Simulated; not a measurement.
# MgAl15N16, LDA: a self-consistent calculation at fixed positions

Program: an electronic-structure code (development build), plane waves with its own PAW datasets. The cell is a slab in vacuum. It was generated, and needn't be a real material.

## Input

Lengths are in Å, energies in eV and positions fractional. Keys for the starting density, mixing and convergence are left out.

```yaml
crystal:
  lattice:
    - [12.58139149, 0.0, 0.0]
    - [-6.29069575, 10.89580465, 0.0]
    - [0.0, 0.0, 12.0]
  atoms:
    - { symbol: Mg, position: [0.0, 0.0, 0.5] }
    - { symbol: Al, position: [0.0, 0.25, 0.5] }
    - { symbol: Al, position: [0.0, 0.5, 0.5] }
    - { symbol: Al, position: [0.0, 0.75, 0.5] }
    - { symbol: Al, position: [0.25, 0.0, 0.5] }
    - { symbol: Al, position: [0.25, 0.25, 0.5] }
    - { symbol: Al, position: [0.25, 0.5, 0.5] }
    - { symbol: Al, position: [0.25, 0.75, 0.5] }
    - { symbol: Al, position: [0.5, 0.0, 0.5] }
    - { symbol: Al, position: [0.5, 0.25, 0.5] }
    - { symbol: Al, position: [0.5, 0.5, 0.5] }
    - { symbol: Al, position: [0.5, 0.75, 0.5] }
    - { symbol: Al, position: [0.75, 0.0, 0.5] }
    - { symbol: Al, position: [0.75, 0.25, 0.5] }
    - { symbol: Al, position: [0.75, 0.5, 0.5] }
    - { symbol: Al, position: [0.75, 0.75, 0.5] }
    - { symbol: "N", position: [0.082015921, 0.164031841, 0.5], spin: 0.3333 }
    - { symbol: "N", position: [0.083333333, 0.416666667, 0.5] }
    - { symbol: "N", position: [0.083333333, 0.666666667, 0.5] }
    - { symbol: "N", position: [0.082015921, 0.917984079, 0.5], spin: 0.3333 }
    - { symbol: "N", position: [0.333333333, 0.166666667, 0.5] }
    - { symbol: "N", position: [0.333333333, 0.416666667, 0.5] }
    - { symbol: "N", position: [0.333333333, 0.666666667, 0.5] }
    - { symbol: "N", position: [0.333333333, 0.916666667, 0.5] }
    - { symbol: "N", position: [0.583333333, 0.166666667, 0.5] }
    - { symbol: "N", position: [0.583333333, 0.416666667, 0.5] }
    - { symbol: "N", position: [0.583333333, 0.666666667, 0.5] }
    - { symbol: "N", position: [0.583333333, 0.916666667, 0.5] }
    - { symbol: "N", position: [0.833333333, 0.166666667, 0.5] }
    - { symbol: "N", position: [0.833333333, 0.416666667, 0.5] }
    - { symbol: "N", position: [0.833333333, 0.666666667, 0.5] }
    - { symbol: "N", position: [0.835968159, 0.917984079, 0.5], spin: 0.3333 }
kpoints:
  mp_grid: { grid: [2, 2, 1], shift: [0.0, 0.0, 0.0] }
magnetization:
  spin_polarized: true
scf:
  occupations: { method: fermi_dirac, width: 0.0154 }
hamiltonian:
  pseudopotentials: { kind: paw }
  xc: lda
basis:
  ecutwfc: 420
```

## Result

- Free energy: -15601.0864 eV per cell, -487.5340 eV per atom (its zero depends on the PAW datasets)
- Energy extrapolated to zero smearing: -15601.0789 eV per cell
- Valence electrons: 135
- k-points at the start of the run: 2
- Spin: collinear
- Total spin moment of the cell: about 1.0 μB

Electrons near each atom are the smooth valence density's integral over a sphere (radii in Å: Mg 1.40, Al 1.40, N 1.02). The spheres may overlap, only waves up to 11 Å⁻¹ are summed, and the values aren't ionic charges. The spin moments are the program's own, from other spheres that don't overlap.

| Atom | Electrons | Spin moment, μB |
|---|---|---|
| Mg 1 | 10.77 | 0.00 |
| Al 2 | 3.29 | 0.00 |
| Al 3 | 3.32 | 0.00 |
| Al 4 | 3.29 | 0.00 |
| Al 5 | 3.29 | 0.00 |
| Al 6 | 3.29 | 0.00 |
| Al 7 | 3.31 | 0.00 |
| Al 8 | 3.31 | 0.00 |
| Al 9 | 3.32 | 0.00 |
| Al 10 | 3.32 | 0.00 |
| Al 11 | 3.32 | 0.00 |
| Al 12 | 3.31 | 0.00 |
| Al 13 | 3.29 | 0.00 |
| Al 14 | 3.32 | 0.00 |
| Al 15 | 3.32 | 0.00 |
| Al 16 | 3.29 | 0.00 |
| N 17 | 5.00 | 0.14 |
| N 18 | 5.06 | 0.01 |
| N 19 | 5.06 | 0.01 |
| N 20 | 5.00 | 0.14 |
| N 21 | 5.06 | 0.02 |
| N 22 | 5.06 | 0.01 |
| N 23 | 5.06 | 0.02 |
| N 24 | 5.06 | 0.01 |
| N 25 | 5.06 | 0.01 |
| N 26 | 5.06 | 0.01 |
| N 27 | 5.06 | 0.01 |
| N 28 | 5.06 | 0.01 |
| N 29 | 5.06 | 0.02 |
| N 30 | 5.06 | 0.01 |
| N 31 | 5.06 | 0.02 |
| N 32 | 5.00 | 0.14 |

Long-wave Fourier components of the smooth valence density, as its integral over the cell times exp(-iG·r), in electrons:

| h k l | d, Å | Re | Im |
|---|---|---|---|
| 0 0 1 | 12.000 | -129 | 0.00 |
| 0 1 0 | 10.896 | 7.19 | -0.02 |
| 1 0 0 | 10.896 | 7.19 | 0.02 |
| 1 -1 0 | 10.896 | 7.19 | -0.02 |
| 0 1 1 | 8.067 | -7.18 | 0.02 |
| 0 1 -1 | 8.067 | -7.18 | 0.02 |
| 1 0 1 | 8.067 | -7.18 | -0.02 |
| 1 0 -1 | 8.067 | -7.18 | -0.02 |
| 1 -1 1 | 8.067 | -7.18 | 0.02 |
| 1 -1 -1 | 8.067 | -7.18 | 0.02 |
| 1 1 0 | 6.291 | 7.26 | 0.00 |
| 1 -2 0 | 6.291 | 7.26 | 0.00 |
| 2 -1 0 | 6.291 | 7.26 | 0.00 |
| 0 0 2 | 6.000 | 113 | 0.00 |

This state isn't known to be the ground state.
